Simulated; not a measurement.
# Sn3Pt3H3, r2SCAN: a self-consistent calculation at fixed positions

Program: an electronic-structure code (development build), plane waves with its own PAW datasets. The cell is a known structure type with other elements put in, at an estimated volume. It was generated, and needn't be a real material.

## Input

Lengths are in Å, energies in eV and positions fractional. Keys for the starting density, mixing and convergence are left out.

```yaml
crystal:
  lattice:
    - [3.433458, 5.94692, 0.0]
    - [-3.433458, 5.94692, 0.0]
    - [0.0, 0.0, 3.361937]
  atoms:
    - { symbol: Sn, position: [0.7349, 0.2651, 0.5] }
    - { symbol: Sn, position: [0.2651, 0.0, 0.5] }
    - { symbol: Sn, position: [0.0, 0.7349, 0.5] }
    - { symbol: Pt, position: [0.3333, 0.3334, 0.5] }
    - { symbol: Pt, position: [0.6667, 0.6666, 0.5] }
    - { symbol: H, position: [0.40225, 0.59775, 0.0] }
    - { symbol: H, position: [0.59775, 0.0, 0.0] }
    - { symbol: H, position: [0.0, 0.40225, 0.0] }
    - { symbol: Pt, position: [0.0, 0.0, 0.0] }
kpoints:
  mp_grid: { grid: [3, 3, 5], shift: [0.0, 0.0, 0.5] }
magnetization:
  spin_polarized: false
scf:
  occupations: { method: gaussian, width: 0.0264 }
  lower_state_search: "off"
hamiltonian:
  pseudopotentials: { kind: paw }
  xc: r2scan
basis:
  ecutwfc: 500
```

## Result

- Free energy: -55767.6282 eV per cell, -6196.4031 eV per atom (its zero depends on the PAW datasets)
- Energy extrapolated to zero smearing: -55767.6265 eV per cell
- Valence electrons: 99
- k-points at the start of the run: 12
- Spin: not polarised

Electrons near each atom are the smooth valence density's integral over a sphere (radii in Å: Sn 1.40, Pt 1.40, H 0.66). The spheres may overlap, only waves up to 11 Å⁻¹ are summed, and the values aren't ionic charges.

| Atom | Electrons |
|---|---|
| Sn 1 | 12.61 |
| Sn 2 | 12.61 |
| Sn 3 | 12.61 |
| Pt 4 | 17.02 |
| Pt 5 | 17.02 |
| H 6 | 0.46 |
| H 7 | 0.46 |
| H 8 | 0.46 |
| Pt 9 | 17.75 |

Long-wave Fourier components of the smooth valence density, as its integral over the cell times exp(-iG·r), in electrons:

| h k l | d, Å | Re | Im |
|---|---|---|---|
| 0 1 0 | 5.947 | 8.98 | 0.00 |
| 1 0 0 | 5.947 | 8.99 | 0.00 |
| 1 1 0 | 5.947 | 8.99 | 0.00 |
| 1 2 0 | 3.433 | 25.2 | -18.2 |
| 1 -1 0 | 3.433 | 25.2 | -18.2 |
| 2 1 0 | 3.433 | 25.2 | 18.2 |
| 0 0 1 | 3.362 | -36.5 | 0.00 |
| 0 2 0 | 2.974 | -6.69 | 0.00 |
| 2 0 0 | 2.974 | -6.72 | 0.00 |
| 2 2 0 | 2.974 | -6.72 | 0.00 |
| 0 1 1 | 2.927 | 14.5 | 0.00 |
| 0 1 -1 | 2.927 | 14.5 | 0.00 |
| 1 0 1 | 2.927 | 14.4 | 0.00 |
| 1 0 -1 | 2.927 | 14.4 | 0.00 |

This state isn't known to be the ground state.
